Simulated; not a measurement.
# Ru2TbSi2, r2SCAN +U: a self-consistent calculation at fixed positions

Program: an electronic-structure code (development build), plane waves with its own PAW datasets. The cell is disordered. It was generated, and needn't be a real material.

## Input

Lengths are in Å, energies in eV and positions fractional. Keys for the starting density, mixing and convergence are left out.

```yaml
crystal:
  lattice:
    - [4.359218, -0.068882, 0.265262]
    - [0.936265, 4.595977, -0.71225]
    - [-0.233689, 0.561354, 4.41073]
  atoms:
    - { symbol: Ru, position: [0.028247, 0.551617, 0.009422] }
    - { symbol: Ru, position: [0.536432, 0.504346, 0.68437] }
    - { symbol: Tb, position: [0.239955, 0.001641, 0.369252] }
    - { symbol: Si, position: [0.582119, 0.370895, 0.179582] }
    - { symbol: Si, position: [0.779575, 0.003328, 0.782518] }
kpoints:
  mp_grid: { grid: [4, 4, 4], shift: [0.5, 0.0, 0.0] }
magnetization:
  spin_polarized: false
scf:
  occupations: { method: fermi_dirac, width: 0.0103 }
hamiltonian:
  pseudopotentials: { kind: paw }
  xc: r2scan
  hubbard: { projectors: atomic, sites: [{ species: Tb, l: f, u_eff: 4.81 }] }
basis:
  ecutwfc: 500
```

## Result

- Free energy: -23010.4825 eV per cell, -4602.0965 eV per atom (its zero depends on the PAW datasets)
- Energy extrapolated to zero smearing: -23010.4814 eV per cell
- Valence electrons: 59
- k-points at the start of the run: 32
- Spin: not polarised

Electrons near each atom are the smooth valence density's integral over a sphere (radii in Å: Ru 1.40, Tb 1.40, Si 1.40). The spheres may overlap, only waves up to 11 Å⁻¹ are summed, and the values aren't ionic charges.

| Atom | Electrons |
|---|---|
| Ru 1 | 15.27 |
| Ru 2 | 15.42 |
| Tb 3 | 16.84 |
| Si 4 | 4.05 |
| Si 5 | 3.46 |

Eigenvalues of the Hubbard occupation matrices (for one spin):

- Tb 3 4f: 0.01 0.02 0.03 1.00 1.00 1.00 1.00

Long-wave Fourier components of the smooth valence density, as its integral over the cell times exp(-iG·r), in electrons:

| h k l | d, Å | Re | Im |
|---|---|---|---|
| 0 1 0 | 4.670 | -9.41 | 2.52 |
| 0 0 1 | 4.449 | -1.03 | 0.24 |
| 1 0 0 | 4.302 | -0.41 | -10.5 |
| 1 1 0 | 3.478 | 3.44 | -8.23 |
| 0 1 -1 | 3.285 | -13.1 | 18.6 |
| 0 1 1 | 3.161 | -14.7 | -12.6 |
| 1 0 1 | 3.112 | 1.40 | -3.04 |
| 1 0 -1 | 3.074 | 24.0 | 14.6 |
| 1 -1 0 | 2.922 | 1.12 | -14.6 |
| 1 1 -1 | 2.765 | -5.22 | 5.27 |
| 1 1 1 | 2.715 | -17.0 | 19.9 |
| 1 -1 1 | 2.480 | -17.9 | 12.9 |
| 1 -1 -1 | 2.407 | -4.59 | -0.93 |
| 0 2 0 | 2.335 | 22.4 | -4.50 |

This state isn't known to be the ground state.
